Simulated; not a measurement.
# BAs2Se6K2, r2SCAN: a self-consistent calculation at fixed positions

Program: an electronic-structure code (development build), plane waves with its own PAW datasets. The cell is a known structure type with other elements put in, at an estimated volume. It was generated, and needn't be a real material.

## Input

Lengths are in Å, energies in eV and positions fractional. Keys for the starting density, mixing and convergence are left out.

```yaml
crystal:
  lattice:
    - [3.379689, 5.853791, 0.0]
    - [-3.379689, 5.853791, 0.0]
    - [0.0, 0.0, 7.249451]
  atoms:
    - { symbol: B, position: [0.0, 0.0, 0.0] }
    - { symbol: As, position: [0.3333, 0.3334, 0.0665] }
    - { symbol: As, position: [0.6667, 0.6666, 0.9335] }
    - { symbol: Se, position: [0.1163, 0.2205, 0.2262] }
    - { symbol: Se, position: [0.6632, 0.1163, 0.2262] }
    - { symbol: Se, position: [0.2205, 0.6632, 0.2262] }
    - { symbol: Se, position: [0.8837, 0.7795, 0.7738] }
    - { symbol: Se, position: [0.3368, 0.8837, 0.7738] }
    - { symbol: Se, position: [0.7795, 0.3368, 0.7738] }
    - { symbol: K, position: [0.3333, 0.3334, 0.6033] }
    - { symbol: K, position: [0.6667, 0.6666, 0.3967] }
kpoints:
  mp_grid: { grid: [3, 3, 3], shift: [0.0, 0.0, 0.5] }
magnetization:
  spin_polarized: false
scf:
  occupations: { method: fermi_dirac }
  lower_state_search: "off"
hamiltonian:
  pseudopotentials: { kind: paw }
  xc: r2scan
basis:
  ecutwfc: 500
```

## Result

- Free energy: -45841.4739 eV per cell, -4167.4067 eV per atom (its zero depends on the PAW datasets)
- Energy extrapolated to zero smearing: -45841.3889 eV per cell
- Valence electrons: 147
- k-points at the start of the run: 14
- Spin: not polarised

Electrons near each atom are the smooth valence density's integral over a sphere (radii in Å: B 1.15, As 1.40, Se 1.40, K 1.40). The spheres may overlap, only waves up to 11 Å⁻¹ are summed, and the values aren't ionic charges.

| Atom | Electrons |
|---|---|
| B 1 | 2.00 |
| As 2 | 14.34 |
| As 3 | 14.34 |
| Se 4 | 15.03 |
| Se 5 | 15.03 |
| Se 6 | 15.03 |
| Se 7 | 15.03 |
| Se 8 | 15.03 |
| Se 9 | 15.03 |
| K 10 | 7.85 |
| K 11 | 7.85 |

Long-wave Fourier components of the smooth valence density, as its integral over the cell times exp(-iG·r), in electrons:

| h k l | d, Å | Re | Im |
|---|---|---|---|
| 0 0 1 | 7.250 | 28.5 | 0.00 |
| 0 1 0 | 5.854 | -6.58 | 0.00 |
| 1 0 0 | 5.854 | -6.56 | 0.00 |
| 1 1 0 | 5.854 | -6.56 | 0.00 |
| 0 1 1 | 4.554 | -24.8 | 0.00 |
| 0 1 -1 | 4.554 | 20.2 | 0.00 |
| 1 0 1 | 4.554 | -24.8 | 0.00 |
| 1 0 -1 | 4.554 | 20.2 | 0.00 |
| 1 1 1 | 4.554 | 20.2 | 0.00 |
| 1 1 -1 | 4.554 | -24.8 | 0.00 |
| 0 0 2 | 3.625 | -49.9 | 0.00 |
| 1 -1 0 | 3.380 | 8.04 | 0.00 |
| 1 2 0 | 3.380 | 8.04 | 0.00 |
| 2 1 0 | 3.380 | 8.05 | 0.00 |

This state isn't known to be the ground state.
